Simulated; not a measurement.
# Ta2V4, PBE: a self-consistent calculation at fixed positions

Program: an electronic-structure code (development build), plane waves with its own PAW datasets. The cell is strained, with displaced atoms. It was generated, and needn't be a real material.

## Input

Lengths are in Å, energies in eV and positions fractional. Keys for the starting density, mixing and convergence are left out.

```yaml
crystal:
  lattice:
    - [-0.034549, 3.541333, 3.511114]
    - [3.510487, -0.056811, 3.533375]
    - [3.531781, 3.584888, -0.078105]
  atoms:
    - { symbol: Ta, position: [0.986448, 0.015442, 0.002297] }
    - { symbol: Ta, position: [0.248018, 0.228757, 0.25824] }
    - { symbol: V, position: [0.624973, 0.618261, 0.64107] }
    - { symbol: V, position: [0.148515, 0.631722, 0.631166] }
    - { symbol: V, position: [0.628363, 0.640232, 0.129256] }
    - { symbol: V, position: [0.637852, 0.091986, 0.645037] }
kpoints:
  mp_grid: { grid: [5, 4, 4], shift: [0.5, 0.5, 0.0] }
magnetization:
  spin_polarized: false
scf:
  occupations: { method: fermi_dirac, width: 0.0441 }
  lower_state_search: "off"
hamiltonian:
  pseudopotentials: { kind: paw }
  xc: pbe
basis:
  ecutwfc: 420
```

## Result

- Free energy: -31514.4514 eV per cell, -5252.4086 eV per atom (its zero depends on the PAW datasets)
- Energy extrapolated to zero smearing: -31514.4246 eV per cell
- Valence electrons: 78
- k-points at the start of the run: 40
- Spin: not polarised

Electrons near each atom are the smooth valence density's integral over a sphere (radii in Å: Ta 1.40, V 1.40). The spheres may overlap, only waves up to 11 Å⁻¹ are summed, and the values aren't ionic charges.

| Atom | Electrons |
|---|---|
| Ta 1 | 11.16 |
| Ta 2 | 11.16 |
| V 3 | 12.68 |
| V 4 | 12.66 |
| V 5 | 12.65 |
| V 6 | 12.67 |

Long-wave Fourier components of the smooth valence density, as its integral over the cell times exp(-iG·r), in electrons:

| h k l | d, Å | Re | Im |
|---|---|---|---|
| 0 0 1 | 4.169 | -4.08 | 6.95 |
| 0 1 0 | 4.136 | -2.22 | 6.95 |
| 1 0 0 | 4.103 | -5.74 | 5.92 |
| 1 1 1 | 4.050 | -8.24 | -3.23 |
| 1 0 1 | 3.590 | -0.71 | 0.95 |
| 1 1 0 | 3.560 | -0.03 | -1.42 |
| 0 1 1 | 3.538 | -0.96 | -1.58 |
| 0 1 -1 | 2.564 | 10.8 | -0.35 |
| 1 0 -1 | 2.530 | 10.3 | 2.66 |
| 1 -1 0 | 2.525 | 10.5 | 3.38 |
| 1 1 2 | 2.515 | 10.1 | -0.44 |
| 2 1 1 | 2.493 | 10.4 | 2.13 |
| 1 2 1 | 2.490 | 9.57 | -4.47 |
| 1 0 2 | 2.178 | 14.6 | 11.1 |

This state isn't known to be the ground state.
